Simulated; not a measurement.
# P6Sr2, a composed functional: a self-consistent calculation at fixed positions

Program: an electronic-structure code (development build), plane waves with its own PAW datasets. The cell matches entry 1531295 of the Crystallography Open Database, at 1.014 times its volume per atom.

## Input

Lengths are in Å, energies in eV and positions fractional. Keys for the starting density, mixing and convergence are left out.

```yaml
crystal:
  lattice:
    - [4.620172, 3.660377, 0.0]
    - [4.620172, -3.660377, 0.0]
    - [2.274507, 0.0, -5.243511]
  atoms:
    - { symbol: P, position: [0.0105, 0.0105, 0.6906] }
    - { symbol: P, position: [0.9895, 0.9895, 0.3094] }
    - { symbol: Sr, position: [0.3382, 0.3382, 0.8523] }
    - { symbol: Sr, position: [0.6618, 0.6618, 0.1477] }
    - { symbol: P, position: [0.3964, 0.8844, 0.6795] }
    - { symbol: P, position: [0.1156, 0.6036, 0.3205] }
    - { symbol: P, position: [0.6036, 0.1156, 0.3205] }
    - { symbol: P, position: [0.8844, 0.3964, 0.6795] }
kpoints:
  mp_grid: { grid: [3, 3, 4], shift: [0.5, 0.5, 0.5] }
magnetization:
  spin_polarized: false
scf:
  occupations: { method: fermi_dirac }
  lower_state_search: "off"
hamiltonian:
  pseudopotentials: { kind: paw }
  xc: { exchange: r2scan, correlation: pbe }
total_charge: -1
basis:
  ecutwfc: 500
```

## Result

- Free energy: -11662.1397 eV per cell, -1457.7675 eV per atom (its zero depends on the PAW datasets)
- Energy extrapolated to zero smearing: -11662.0854 eV per cell
- Valence electrons: 51
- k-points at the start of the run: 12
- Spin: not polarised

Electrons near each atom are the smooth valence density's integral over a sphere (radii in Å: P 1.39, Sr 1.40). The spheres may overlap, only waves up to 11 Å⁻¹ are summed, and the values aren't ionic charges.

| Atom | Electrons |
|---|---|
| P 1 | 4.86 |
| P 2 | 4.86 |
| Sr 3 | 8.09 |
| Sr 4 | 8.09 |
| P 5 | 4.78 |
| P 6 | 4.78 |
| P 7 | 4.78 |
| P 8 | 4.78 |

Long-wave Fourier components of the smooth valence density, as its integral over the cell times exp(-iG·r), in electrons:

| h k l | d, Å | Re | Im |
|---|---|---|---|
| 0 1 0 | 5.541 | -0.97 | 0.00 |
| 1 0 0 | 5.541 | -0.97 | 0.00 |
| 0 0 1 | 5.244 | 0.12 | 0.00 |
| 0 1 1 | 4.426 | 2.83 | 0.00 |
| 1 0 1 | 4.426 | 2.83 | 0.00 |
| 1 1 0 | 4.239 | -2.04 | 0.00 |
| 1 1 1 | 4.217 | -2.24 | 0.00 |
| 1 -1 0 | 3.660 | 6.10 | 0.00 |
| 0 1 -1 | 3.393 | -11.8 | 0.00 |
| 1 0 -1 | 3.393 | -11.8 | 0.00 |
| 1 -1 1 | 3.001 | 7.34 | 0.00 |
| 1 -1 -1 | 3.001 | 7.34 | 0.00 |
| 1 2 1 | 2.811 | 4.68 | 0.00 |
| 2 1 1 | 2.811 | 4.68 | 0.00 |

This state isn't known to be the ground state.
